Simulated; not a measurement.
# Sr2GaTaO6, r2SCAN: a self-consistent calculation at fixed positions

Program: an electronic-structure code (development build), plane waves with its own PAW datasets. The cell is a slab in vacuum. It was generated, and needn't be a real material.

## Input

Lengths are in Å, energies in eV and positions fractional. Keys for the starting density, mixing and convergence are left out.

```yaml
crystal:
  lattice:
    - [5.614366, 0.0, 0.0]
    - [0.084042, 5.622193, 0.0]
    - [0.0, 0.0, 13.400381]
  atoms:
    - { symbol: Sr, position: [0.10053, 0.598871, 0.238204] }
    - { symbol: Sr, position: [0.644371, 0.104878, 0.225177] }
    - { symbol: Ga, position: [0.099767, 0.127603, 0.074137] }
    - { symbol: Ta, position: [0.616652, 0.62685, 0.073973] }
    - { symbol: O, position: [0.626071, 0.614295, 0.227768] }
    - { symbol: O, position: [0.102628, 0.110463, 0.218792] }
    - { symbol: O, position: [0.353065, 0.417081, 0.069172] }
    - { symbol: O, position: [0.397433, 0.899967, 0.085767] }
    - { symbol: O, position: [0.9238, 0.858191, 0.07244] }
    - { symbol: O, position: [0.886019, 0.34496, 0.078144] }
kpoints:
  mp_grid: { grid: [3, 3, 1], shift: [0.0, 0.5, 0.0] }
magnetization:
  spin_polarized: false
scf:
  occupations: { method: cold, width: 0.2933 }
  lower_state_search: "off"
hamiltonian:
  pseudopotentials: { kind: paw }
  xc: r2scan
basis:
  ecutwfc: 500
```

## Result

- Free energy: -24263.4286 eV per cell, -2426.3429 eV per atom (its zero depends on the PAW datasets)
- Energy extrapolated to zero smearing: -24263.4286 eV per cell
- Valence electrons: 82
- k-points at the start of the run: 5
- Spin: not polarised

Electrons near each atom are the smooth valence density's integral over a sphere (radii in Å: Sr 1.40, Ga 1.40, Ta 1.40, O 0.95). The spheres may overlap, only waves up to 11 Å⁻¹ are summed, and the values aren't ionic charges.

| Atom | Electrons |
|---|---|
| Sr 1 | 7.95 |
| Sr 2 | 7.99 |
| Ga 3 | 13.27 |
| Ta 4 | 11.36 |
| O 5 | 5.63 |
| O 6 | 5.63 |
| O 7 | 5.70 |
| O 8 | 5.70 |
| O 9 | 5.71 |
| O 10 | 5.80 |

Long-wave Fourier components of the smooth valence density, as its integral over the cell times exp(-iG·r), in electrons:

| h k l | d, Å | Re | Im |
|---|---|---|---|
| 0 0 1 | 13.400 | 48.0 | -52.8 |
| 0 0 2 | 6.700 | -0.17 | -44.9 |
| 0 1 0 | 5.622 | 0.92 | -0.87 |
| 1 0 0 | 5.614 | 5.14 | 0.60 |
| 0 1 1 | 5.184 | 1.08 | -1.98 |
| 0 1 -1 | 5.184 | 1.68 | -0.62 |
| 1 0 1 | 5.178 | 4.25 | -4.08 |
| 1 0 -1 | 5.178 | 1.71 | 2.34 |
| 0 0 3 | 4.467 | -3.60 | -18.5 |
| 0 1 2 | 4.307 | -1.12 | -3.55 |
| 0 1 -2 | 4.307 | 2.06 | 1.58 |
| 1 0 2 | 4.303 | -0.04 | -5.27 |
| 1 0 -2 | 4.303 | 1.01 | -0.10 |
| 1 1 0 | 4.003 | 2.25 | -16.7 |

This state isn't known to be the ground state.
